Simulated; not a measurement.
# Hf2W4, a composed functional +U: a self-consistent calculation at fixed positions

Program: an electronic-structure code (development build), plane waves with its own PAW datasets. The cell is strained, with displaced atoms. It was generated, and needn't be a real material.

## Input

Lengths are in Å, energies in eV and positions fractional. Keys for the starting density, mixing and convergence are left out.

```yaml
crystal:
  lattice:
    - [-0.060754, 3.816233, 3.826934]
    - [3.802379, -0.007925, 3.774105]
    - [3.842823, 3.803848, -0.048368]
  atoms:
    - { symbol: Hf, position: [0.972534, 0.992044, 0.00118] }
    - { symbol: Hf, position: [0.352702, 0.186191, 0.253448] }
    - { symbol: W, position: [0.629568, 0.648368, 0.556778] }
    - { symbol: W, position: [0.146349, 0.607279, 0.620911] }
    - { symbol: W, position: [0.650397, 0.65648, 0.048134] }
    - { symbol: W, position: [0.658908, 0.121291, 0.574056] }
kpoints:
  mp_grid: { grid: [4, 4, 4], shift: [0.5, 0.0, 0.0] }
magnetization:
  spin_polarized: false
scf:
  occupations: { method: fermi_dirac }
  lower_state_search: "off"
hamiltonian:
  pseudopotentials: { kind: paw }
  xc: { exchange: r2scan, correlation: pbesol }
  hubbard:
    projectors: all-electron-ortho-atomic
    sites: [{ species: Hf, l: d, u_eff: 2.86 }]
basis:
  ecutwfc: 500
```

## Result

- Free energy: -73120.6584 eV per cell, -12186.7764 eV per atom (its zero depends on the PAW datasets)
- Energy extrapolated to zero smearing: -73120.5953 eV per cell
- Valence electrons: 108
- k-points at the start of the run: 32
- Spin: not polarised

Electrons near each atom are the smooth valence density's integral over a sphere (radii in Å: Hf 1.40, W 1.40). The spheres may overlap, only waves up to 11 Å⁻¹ are summed, and the values aren't ionic charges.

| Atom | Electrons |
|---|---|
| Hf 1 | 23.91 |
| Hf 2 | 24.06 |
| W 3 | 12.83 |
| W 4 | 12.63 |
| W 5 | 12.74 |
| W 6 | 12.76 |

Eigenvalues of the Hubbard occupation matrices (for one spin):

- Hf 1 5d: 0.24 0.27 0.28 0.32 0.34
- Hf 2 5d: 0.25 0.28 0.30 0.31 0.35

Long-wave Fourier components of the smooth valence density, as its integral over the cell times exp(-iG·r), in electrons:

| h k l | d, Å | Re | Im |
|---|---|---|---|
| 1 0 0 | 4.471 | -4.40 | 3.09 |
| 0 0 1 | 4.452 | 4.21 | -9.13 |
| 0 1 0 | 4.390 | 17.0 | -2.30 |
| 1 1 1 | 4.378 | 11.6 | 10.2 |
| 0 1 1 | 3.852 | -0.54 | -7.05 |
| 1 1 0 | 3.824 | -2.88 | 9.80 |
| 1 0 1 | 3.814 | 6.72 | 15.9 |
| 1 0 -1 | 2.750 | 29.2 | -7.78 |
| 1 -1 0 | 2.717 | 24.4 | -7.90 |
| 1 1 2 | 2.703 | 33.2 | -6.12 |
| 2 1 1 | 2.702 | 24.9 | -8.03 |
| 0 1 -1 | 2.699 | 31.4 | 10.5 |
| 1 2 1 | 2.679 | 31.3 | 4.88 |
| 1 -1 -1 | 2.340 | 36.1 | 12.3 |

This state isn't known to be the ground state.
